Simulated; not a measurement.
# Os4B6K, PBE: a self-consistent calculation at fixed positions

Program: an electronic-structure code (development build), plane waves with its own PAW datasets. The cell is a known structure type with other elements put in, then strained and with its atoms displaced. It was generated, and needn't be a real material.

## Input

Lengths are in Å, energies in eV and positions fractional. Keys for the starting density, mixing and convergence are left out.

```yaml
crystal:
  lattice:
    - [6.508003, -0.00014, -0.091068]
    - [-3.254122, 5.542948, 0.042675]
    - [-0.050191, -0.001819, 3.420451]
  atoms:
    - { symbol: Os, position: [0.341519, 0.685801, 0.98076] }
    - { symbol: Os, position: [0.778992, 0.197159, 0.478321] }
    - { symbol: Os, position: [0.405084, 0.214148, 0.512561] }
    - { symbol: Os, position: [0.82183, 0.609991, 0.505214] }
    - { symbol: B, position: [0.225141, 0.799953, 0.521687] }
    - { symbol: B, position: [0.612698, 0.794905, 0.530066] }
    - { symbol: B, position: [0.185616, 0.355659, 0.564213] }
    - { symbol: B, position: [0.518518, 0.460031, 0.997582] }
    - { symbol: B, position: [0.952918, 0.471847, 0.03397] }
    - { symbol: B, position: [0.521569, 0.099023, 0.000215] }
    - { symbol: K, position: [0.002825, 0.012561, 0.992269] }
kpoints:
  mp_grid: { grid: [3, 3, 5], shift: [0.0, 0.5, 0.5] }
magnetization:
  spin_polarized: false
scf:
  occupations: { method: fermi_dirac }
  lower_state_search: "off"
hamiltonian:
  pseudopotentials: { kind: paw }
  xc: pbe
basis:
  ecutwfc: 420
```

## Result

- Free energy: -48001.4282 eV per cell, -4363.7662 eV per atom (its zero depends on the PAW datasets)
- Energy extrapolated to zero smearing: -48001.3237 eV per cell
- Valence electrons: 91
- k-points at the start of the run: 23
- Spin: not polarised

Electrons near each atom are the smooth valence density's integral over a sphere (radii in Å: Os 1.40, B 1.15, K 1.40). The spheres may overlap, only waves up to 11 Å⁻¹ are summed, and the values aren't ionic charges.

| Atom | Electrons |
|---|---|
| Os 1 | 15.33 |
| Os 2 | 15.32 |
| Os 3 | 15.60 |
| Os 4 | 15.18 |
| B 5 | 3.00 |
| B 6 | 2.83 |
| B 7 | 2.83 |
| B 8 | 2.90 |
| B 9 | 2.93 |
| B 10 | 3.11 |
| K 11 | 8.37 |

Long-wave Fourier components of the smooth valence density, as its integral over the cell times exp(-iG·r), in electrons:

| h k l | d, Å | Re | Im |
|---|---|---|---|
| 1 -1 0 | 5.611 | -5.98 | -6.45 |
| 1 0 0 | 5.611 | -5.64 | 4.66 |
| 0 1 0 | 5.543 | -3.61 | -5.18 |
| 0 0 1 | 3.419 | -14.7 | 2.15 |
| 2 -1 0 | 3.253 | 8.37 | -2.53 |
| 1 -2 0 | 3.213 | 8.03 | 3.49 |
| 1 1 0 | 3.213 | 6.42 | 1.74 |
| 1 0 -1 | 2.953 | -1.99 | -15.7 |
| 1 -1 -1 | 2.952 | 1.16 | 15.9 |
| 0 1 -1 | 2.912 | 3.68 | 16.7 |
| 0 1 1 | 2.909 | 0.26 | 15.5 |
| 1 -1 1 | 2.889 | 1.15 | 18.6 |
| 1 0 1 | 2.888 | 3.80 | -18.0 |
| 2 -2 0 | 2.806 | -5.74 | -20.6 |

This state isn't known to be the ground state.
